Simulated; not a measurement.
# Y2Hg6, PBE: a self-consistent calculation at fixed positions

Program: an electronic-structure code (development build), plane waves with its own PAW datasets. The cell matches entry 1522354 of the Crystallography Open Database, at 1.003 times its volume per atom.

## Input

Lengths are in Å, energies in eV and positions fractional. Keys for the starting density, mixing and convergence are left out.

```yaml
crystal:
  lattice:
    - [3.273618, 5.670071, 0.0]
    - [-3.273618, 5.670071, 0.0]
    - [0.0, 0.0, 4.874643]
  atoms:
    - { symbol: "Y", position: [0.3333, 0.3334, 0.25] }
    - { symbol: "Y", position: [0.6666, 0.6667, 0.75] }
    - { symbol: Hg, position: [0.833, 0.833, 0.25] }
    - { symbol: Hg, position: [0.167, 0.666, 0.75] }
    - { symbol: Hg, position: [0.334, 0.833, 0.25] }
    - { symbol: Hg, position: [0.167, 0.167, 0.75] }
    - { symbol: Hg, position: [0.833, 0.334, 0.25] }
    - { symbol: Hg, position: [0.666, 0.167, 0.75] }
kpoints:
  mp_grid: { grid: [3, 3, 4], shift: [0.0, 0.0, 0.5] }
magnetization:
  spin_polarized: false
scf:
  occupations: { method: fermi_dirac }
  lower_state_search: "off"
hamiltonian:
  pseudopotentials: { kind: paw }
  xc: pbe
basis:
  ecutwfc: 420
```

## Result

- Free energy: -90581.0137 eV per cell, -11322.6267 eV per atom (its zero depends on the PAW datasets)
- Energy extrapolated to zero smearing: -90580.9724 eV per cell
- Valence electrons: 142
- k-points at the start of the run: 8
- Spin: not polarised

Electrons near each atom are the smooth valence density's integral over a sphere (radii in Å: Y 1.40, Hg 1.40). The spheres may overlap, only waves up to 11 Å⁻¹ are summed, and the values aren't ionic charges.

| Atom | Electrons |
|---|---|
| Y 1 | 8.86 |
| Y 2 | 8.86 |
| Hg 3 | 18.66 |
| Hg 4 | 18.65 |
| Hg 5 | 18.65 |
| Hg 6 | 18.66 |
| Hg 7 | 18.65 |
| Hg 8 | 18.65 |

Long-wave Fourier components of the smooth valence density, as its integral over the cell times exp(-iG·r), in electrons:

| h k l | d, Å | Re | Im |
|---|---|---|---|
| 0 1 0 | 5.670 | 8.48 | 0.00 |
| 1 0 0 | 5.670 | 8.48 | 0.00 |
| 1 1 0 | 5.670 | 8.48 | 0.00 |
| 0 1 1 | 3.696 | 14.1 | 0.00 |
| 0 1 -1 | 3.696 | -14.1 | 0.00 |
| 1 0 1 | 3.696 | 14.1 | 0.00 |
| 1 0 -1 | 3.696 | -14.1 | 0.00 |
| 1 1 1 | 3.696 | -14.1 | 0.00 |
| 1 1 -1 | 3.696 | 14.1 | 0.00 |
| 1 -1 0 | 3.274 | -15.4 | 0.01 |
| 1 2 0 | 3.274 | -15.4 | 0.00 |
| 2 1 0 | 3.274 | -15.4 | 0.00 |
| 0 2 0 | 2.835 | -40.4 | 0.00 |
| 2 0 0 | 2.835 | -40.4 | 0.00 |

This state isn't known to be the ground state.
